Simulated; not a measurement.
# Rh3CeB, r2SCAN0: a self-consistent calculation at fixed positions

Program: an electronic-structure code (development build), plane waves with its own PAW datasets. The cell matches entry 1511032 of the Crystallography Open Database, at 1.036 times its volume per atom.

## Input

Lengths are in Å, energies in eV and positions fractional. Keys for the starting density, mixing and convergence are left out.

```yaml
crystal:
  lattice:
    - [4.22557058, 0.0, 0.0]
    - [0.0, 4.22557058, 0.0]
    - [0.0, 0.0, 4.22557058]
  atoms:
    - { symbol: Rh, position: [0.0, 0.5, 0.5], spin: 1.0 }
    - { symbol: Rh, position: [0.5, 0.0, 0.5], spin: -1.0 }
    - { symbol: Rh, position: [0.5, 0.5, 0.0], spin: 1.0 }
    - { symbol: Ce, position: [0.0, 0.0, 0.0], spin: -1.0 }
    - { symbol: B, position: [0.5, 0.5, 0.5] }
kpoints:
  mp_grid: { grid: [4, 4, 4], shift: [0, 0, 0] }
magnetization:
  spin_polarized: true
scf:
  occupations: { method: gaussian, width: 0.0986 }
hamiltonian:
  pseudopotentials: { kind: paw }
  xc: r2scan0
basis:
  ecutwfc: 500
```

## Result

- Free energy: -25990.9543 eV per cell, -5198.1909 eV per atom (its zero depends on the PAW datasets)
- Energy extrapolated to zero smearing: -25990.9536 eV per cell
- Valence electrons: 66
- k-points at the start of the run: 18
- Spin: collinear
- Total spin moment of the cell: about -0.2 μB

Electrons near each atom are the smooth valence density's integral over a sphere (radii in Å: Rh 1.40, Ce 1.40, B 1.15). The spheres may overlap, only waves up to 11 Å⁻¹ are summed, and the values aren't ionic charges. The spin moments are the program's own, from other spheres that don't overlap.

| Atom | Electrons | Spin moment, μB |
|---|---|---|
| Rh 1 | 16.53 | 0.40 |
| Rh 2 | 16.54 | 0.36 |
| Rh 3 | 16.53 | 0.40 |
| Ce 4 | 9.41 | -1.05 |
| B 5 | 3.29 | -0.07 |

Long-wave Fourier components of the smooth valence density, as its integral over the cell times exp(-iG·r), in electrons:

| h k l | d, Å | Re | Im |
|---|---|---|---|
| 0 0 1 | 4.226 | -8.19 | 0.00 |
| 0 1 0 | 4.226 | -8.18 | 0.00 |
| 1 0 0 | 4.226 | -8.19 | 0.00 |
| 0 1 1 | 2.988 | -4.90 | 0.00 |
| 0 1 -1 | 2.988 | -4.90 | 0.00 |
| 1 0 1 | 2.988 | -4.90 | 0.00 |
| 1 0 -1 | 2.988 | -4.90 | 0.00 |
| 1 1 0 | 2.988 | -4.90 | 0.00 |
| 1 -1 0 | 2.988 | -4.90 | 0.00 |
| 1 1 1 | 2.440 | 28.2 | 0.00 |
| 1 1 -1 | 2.440 | 28.2 | 0.00 |
| 1 -1 1 | 2.440 | 28.2 | 0.00 |
| 1 -1 -1 | 2.440 | 28.2 | 0.00 |
| 0 0 2 | 2.113 | 24.1 | 0.00 |

This state isn't known to be the ground state. A hybrid can settle in a wrong state on a partly filled d or f shell, so these values are doubtful.
